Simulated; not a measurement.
# Rb2N2O6, a composed functional: a self-consistent calculation at fixed positions

Program: an electronic-structure code (development build), plane waves with its own PAW datasets. The cell is a known structure type with other elements put in, at an estimated volume. It was generated, and needn't be a real material.

## Input

Lengths are in Å, energies in eV and positions fractional. Keys for the starting density, mixing and convergence are left out.

```yaml
crystal:
  lattice:
    - [5.717467, 0.0, 0.0]
    - [0.0, 5.037679, 0.0]
    - [0.0, 0.0, 4.876058]
  atoms:
    - { symbol: Rb, position: [0.0, 0.5, 0.59] }
    - { symbol: Rb, position: [0.5, 0.0, 0.41] }
    - { symbol: "N", position: [0.0, 0.0, 0.0] }
    - { symbol: "N", position: [0.5, 0.5, 0.0] }
    - { symbol: O, position: [0.18, 0.0, 0.88] }
    - { symbol: O, position: [0.82, 0.0, 0.88] }
    - { symbol: O, position: [0.68, 0.5, 0.12] }
    - { symbol: O, position: [0.32, 0.5, 0.12] }
    - { symbol: O, position: [0.0, 0.0, 0.24] }
    - { symbol: O, position: [0.5, 0.5, 0.76] }
kpoints:
  mp_grid: { grid: [3, 4, 4], shift: [0.0, 0.0, 0.0] }
magnetization:
  spin_polarized: false
scf:
  occupations: { method: fermi_dirac }
  lower_state_search: "off"
hamiltonian:
  pseudopotentials: { kind: paw }
  xc: { exchange: { slater: 0.13, pbe: 0.87 }, correlation: vwn5 }
basis:
  ecutwfc: 420
```

## Result

- Free energy: -10789.5734 eV per cell, -1078.9573 eV per atom (its zero depends on the PAW datasets)
- Energy extrapolated to zero smearing: -10789.5734 eV per cell
- Valence electrons: 64
- k-points at the start of the run: 18
- Spin: not polarised

Electrons near each atom are the smooth valence density's integral over a sphere (radii in Å: Rb 1.40, N 1.02, O 0.95). The spheres may overlap, only waves up to 11 Å⁻¹ are summed, and the values aren't ionic charges.

| Atom | Electrons |
|---|---|
| Rb 1 | 7.47 |
| Rb 2 | 7.47 |
| N 3 | 7.66 |
| N 4 | 7.66 |
| O 5 | 6.19 |
| O 6 | 6.19 |
| O 7 | 6.19 |
| O 8 | 6.19 |
| O 9 | 6.23 |
| O 10 | 6.23 |

Long-wave Fourier components of the smooth valence density, as the integral over the cell of the density times exp(-iG·r), in electrons:

| h k l | d, Å | Re | Im |
|---|---|---|---|
| 0 0 1 | 4.876 | 13.4 | 0.00 |
| 1 1 0 | 3.780 | 14.8 | 0.00 |
| 1 -1 0 | 3.780 | 14.8 | 0.00 |
| 1 0 1 | 3.710 | 0.00 | 1.51 |
| 1 0 -1 | 3.710 | 0.00 | -1.51 |
| 0 1 1 | 3.504 | 0.00 | -1.75 |
| 0 1 -1 | 3.504 | 0.00 | 1.75 |
| 1 1 1 | 2.987 | 18.7 | 0.00 |
| 1 1 -1 | 2.987 | 18.7 | 0.00 |
| 1 -1 1 | 2.987 | 18.7 | 0.00 |
| 1 -1 -1 | 2.987 | 18.7 | 0.00 |
| 2 0 0 | 2.859 | 10.7 | 0.00 |
| 0 2 0 | 2.519 | 35.1 | 0.00 |
| 2 0 1 | 2.466 | -7.30 | 0.00 |

This state isn't known to be the ground state.
